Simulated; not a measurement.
# Ga4Cl7H4, r2SCAN: a self-consistent calculation at fixed positions

Program: an electronic-structure code (development build), plane waves with its own PAW datasets. The cell is a crystal's, with a point defect. It was generated, and needn't be a real material.

## Input

Lengths are in Å, energies in eV and positions fractional. Keys for the starting density, mixing and convergence are left out.

```yaml
crystal:
  lattice:
    - [6.2001, -0.047816, -0.012998]
    - [3.146043, -5.931526, -0.016475]
    - [0.627849, -0.021201, -9.840627]
  atoms:
    - { symbol: Ga, position: [0.352119, 0.721344, 0.419392] }
    - { symbol: Ga, position: [0.942526, 0.727023, 0.078794] }
    - { symbol: Ga, position: [0.642204, 0.269518, 0.574753] }
    - { symbol: Ga, position: [0.087187, 0.246544, 0.930483] }
    - { symbol: Cl, position: [0.960092, 0.790328, 0.434901] }
    - { symbol: Cl, position: [0.270619, 0.762656, 0.084809] }
    - { symbol: Cl, position: [0.015814, 0.237418, 0.578229] }
    - { symbol: Cl, position: [0.737905, 0.221444, 0.927491] }
    - { symbol: Cl, position: [0.441925, 0.632718, 0.639979] }
    - { symbol: Cl, position: [0.92825, 0.639747, 0.860275] }
    - { symbol: Cl, position: [0.06657, 0.373186, 0.133345] }
    - { symbol: H, position: [0.400274, 0.884219, 0.357383] }
    - { symbol: H, position: [0.703498, 0.888438, 0.142169] }
    - { symbol: H, position: [0.605887, 0.094287, 0.627829] }
    - { symbol: H, position: [0.302335, 0.115182, 0.877873] }
kpoints:
  mp_grid: { grid: [4, 3, 2], shift: [0.0, 0.5, 0.5] }
magnetization:
  spin_polarized: false
scf:
  occupations: { method: fermi_dirac }
  lower_state_search: "off"
hamiltonian:
  pseudopotentials: { kind: paw }
  xc: r2scan
total_charge: -1
basis:
  ecutwfc: 500
```

## Result

- Free energy: -22814.8503 eV per cell, -1520.9900 eV per atom (its zero depends on the PAW datasets)
- Energy extrapolated to zero smearing: -22814.8469 eV per cell
- Valence electrons: 106
- k-points at the start of the run: 12
- Spin: not polarised

Electrons near each atom are the smooth valence density's integral over a sphere (radii in Å: Ga 1.40, Cl 1.28, H 0.66). The spheres may overlap, only waves up to 11 Å⁻¹ are summed, and the values aren't ionic charges.

| Atom | Electrons |
|---|---|
| Ga 1 | 12.39 |
| Ga 2 | 12.59 |
| Ga 3 | 12.39 |
| Ga 4 | 12.56 |
| Cl 5 | 6.26 |
| Cl 6 | 6.28 |
| Cl 7 | 6.27 |
| Cl 8 | 6.24 |
| Cl 9 | 6.35 |
| Cl 10 | 6.28 |
| Cl 11 | 6.38 |
| H 12 | 0.78 |
| H 13 | 0.71 |
| H 14 | 0.77 |
| H 15 | 0.85 |

Long-wave Fourier components of the smooth valence density, as its integral over the cell times exp(-iG·r), in electrons:

| h k l | d, Å | Re | Im |
|---|---|---|---|
| 0 0 1 | 9.839 | 4.00 | 4.04 |
| 0 1 0 | 5.907 | -10.4 | 4.43 |
| 1 1 0 | 5.515 | 12.6 | -0.92 |
| 1 0 0 | 5.446 | 19.1 | -2.96 |
| 0 1 1 | 5.072 | 21.3 | -4.40 |
| 0 1 -1 | 5.057 | -23.3 | -1.18 |
| 1 1 1 | 4.939 | -22.1 | 3.35 |
| 0 0 2 | 4.920 | 35.1 | -6.43 |
| 1 0 1 | 4.883 | 19.2 | -4.87 |
| 1 1 -1 | 4.692 | -32.2 | -2.08 |
| 1 0 -1 | 4.655 | 37.9 | 2.63 |
| 0 1 2 | 3.787 | -2.92 | 1.82 |
| 1 1 2 | 3.786 | 19.3 | -1.89 |
| 0 1 -2 | 3.774 | 3.52 | -7.69 |

This state isn't known to be the ground state.
